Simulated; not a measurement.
# Cl18Li8Zn4Si4, r2SCAN: a self-consistent calculation at fixed positions

Program: an electronic-structure code (development build), plane waves with its own PAW datasets. The cell is a stack of two films. It was generated, and needn't be a real material.

## Input

Lengths are in Å, energies in eV and positions fractional. Keys for the starting density, mixing and convergence are left out.

```yaml
crystal:
  lattice:
    - [4.262706, -0.075723, -0.016729]
    - [-2.065774, -3.472957, 0.122184]
    - [-0.197301, -1.550102, 49.715485]
  atoms:
    - { symbol: Cl, position: [0.355059, 0.377885, 0.05716] }
    - { symbol: Cl, position: [0.344662, 0.352789, 0.162616] }
    - { symbol: Cl, position: [0.331651, 0.316054, 0.269742] }
    - { symbol: Cl, position: [0.416423, 0.340446, 0.373039] }
    - { symbol: Cl, position: [0.374154, 0.39293, 0.48744] }
    - { symbol: Cl, position: [0.357239, 0.306278, 0.59338] }
    - { symbol: Cl, position: [0.645945, 0.080892, 0.089169] }
    - { symbol: Cl, position: [0.66895, 0.078528, 0.195686] }
    - { symbol: Cl, position: [0.631504, 0.050548, 0.307155] }
    - { symbol: Cl, position: [0.631081, 0.087187, 0.415359] }
    - { symbol: Cl, position: [0.640873, 0.10202, 0.519314] }
    - { symbol: Cl, position: [0.678833, 0.089023, 0.626114] }
    - { symbol: Cl, position: [0.088368, 0.794364, 0.018374] }
    - { symbol: Cl, position: [0.113023, 0.828269, 0.127365] }
    - { symbol: Cl, position: [0.077044, 0.801819, 0.234685] }
    - { symbol: Cl, position: [0.100271, 0.775635, 0.342702] }
    - { symbol: Cl, position: [0.132203, 0.827272, 0.449107] }
    - { symbol: Cl, position: [0.088036, 0.799951, 0.556673] }
    - { symbol: Li, position: [0.354065, 0.142259, 0.78205] }
    - { symbol: Li, position: [0.05493, 0.523675, 0.749833] }
    - { symbol: Zn, position: [0.730474, 0.829903, 0.899885] }
    - { symbol: Zn, position: [0.725663, 0.850601, 0.979171] }
    - { symbol: Li, position: [0.343461, 0.09551, 0.949653] }
    - { symbol: Li, position: [0.045799, 0.497956, 0.921034] }
    - { symbol: Zn, position: [0.801618, 0.899195, 0.813] }
    - { symbol: Zn, position: [0.729664, 0.861335, 0.721379] }
    - { symbol: Si, position: [0.410977, 0.167172, 0.725817] }
    - { symbol: Si, position: [0.092695, 0.521387, 0.813196] }
    - { symbol: Li, position: [0.370012, 0.123344, 0.66729] }
    - { symbol: Li, position: [0.05191, 0.502879, 0.864433] }
    - { symbol: Li, position: [0.409474, 0.137418, 0.836699] }
    - { symbol: Li, position: [0.049097, 0.483239, 0.694742] }
    - { symbol: Si, position: [0.392024, 0.089618, 0.89474] }
    - { symbol: Si, position: [0.02741, 0.496459, 0.978919] }
kpoints:
  mp_grid: { grid: [5, 5, 1], shift: [0.0, 0.0, 0.5] }
magnetization:
  spin_polarized: false
scf:
  occupations: { method: methfessel_paxton, width: 0.0264 }
  lower_state_search: "off"
hamiltonian:
  pseudopotentials: { kind: paw }
  xc: r2scan
basis:
  ecutwfc: 500
```

## Result

- Free energy: -36996.0839 eV per cell, -1088.1201 eV per atom (its zero depends on the PAW datasets)
- Energy extrapolated to zero smearing: -36996.0832 eV per cell
- Valence electrons: 214
- k-points at the start of the run: 13
- Spin: not polarised

Electrons near each atom are the smooth valence density's integral over a sphere (radii in Å: Cl 1.28, Li 1.40, Zn 1.40, Si 1.40). The spheres may overlap, only waves up to 11 Å⁻¹ are summed, and the values aren't ionic charges.

| Atom | Electrons |
|---|---|
| Cl 1 | 5.97 |
| Cl 2 | 5.87 |
| Cl 3 | 5.88 |
| Cl 4 | 5.93 |
| Cl 5 | 5.90 |
| Cl 6 | 5.94 |
| Cl 7 | 5.88 |
| Cl 8 | 5.89 |
| Cl 9 | 5.90 |
| Cl 10 | 5.91 |
| Cl 11 | 5.89 |
| Cl 12 | 6.07 |
| Cl 13 | 6.14 |
| Cl 14 | 5.89 |
| Cl 15 | 5.88 |
| Cl 16 | 5.89 |
| Cl 17 | 5.91 |
| Cl 18 | 5.90 |
| Li 19 | 2.71 |
| Li 20 | 2.74 |
| Zn 21 | 11.53 |
| Zn 22 | 11.49 |
| Li 23 | 2.76 |
| Li 24 | 2.89 |
| Zn 25 | 11.57 |
| Zn 26 | 11.52 |
| Si 27 | 3.45 |
| Si 28 | 3.55 |
| Li 29 | 2.42 |
| Li 30 | 2.71 |
| Li 31 | 2.87 |
| Li 32 | 2.64 |
| Si 33 | 3.51 |
| Si 34 | 3.44 |

Long-wave Fourier components of the smooth valence density, as its integral over the cell times exp(-iG·r), in electrons:

| h k l | d, Å | Re | Im |
|---|---|---|---|
| 0 0 1 | 49.638 | 14.2 | 10.6 |
| 0 0 2 | 24.819 | 1.64 | 11.8 |
| 0 0 3 | 16.546 | -1.57 | 1.04 |
| 0 0 4 | 12.409 | 6.88 | 0.88 |
| 0 0 5 | 9.928 | 0.30 | 9.11 |
| 0 0 6 | 8.273 | 0.13 | -2.03 |
| 0 0 7 | 7.091 | 8.94 | -1.05 |
| 0 0 8 | 6.205 | 0.04 | 12.9 |
| 0 0 9 | 5.515 | -7.56 | -8.61 |
| 0 0 10 | 4.964 | 21.8 | -11.3 |
| 0 0 11 | 4.513 | 30.5 | 28.4 |
| 0 0 12 | 4.136 | 0.06 | 32.4 |
| 0 0 13 | 3.818 | -19.8 | 16.4 |
| 1 0 0 | 3.701 | -9.33 | 11.3 |

This state isn't known to be the ground state.
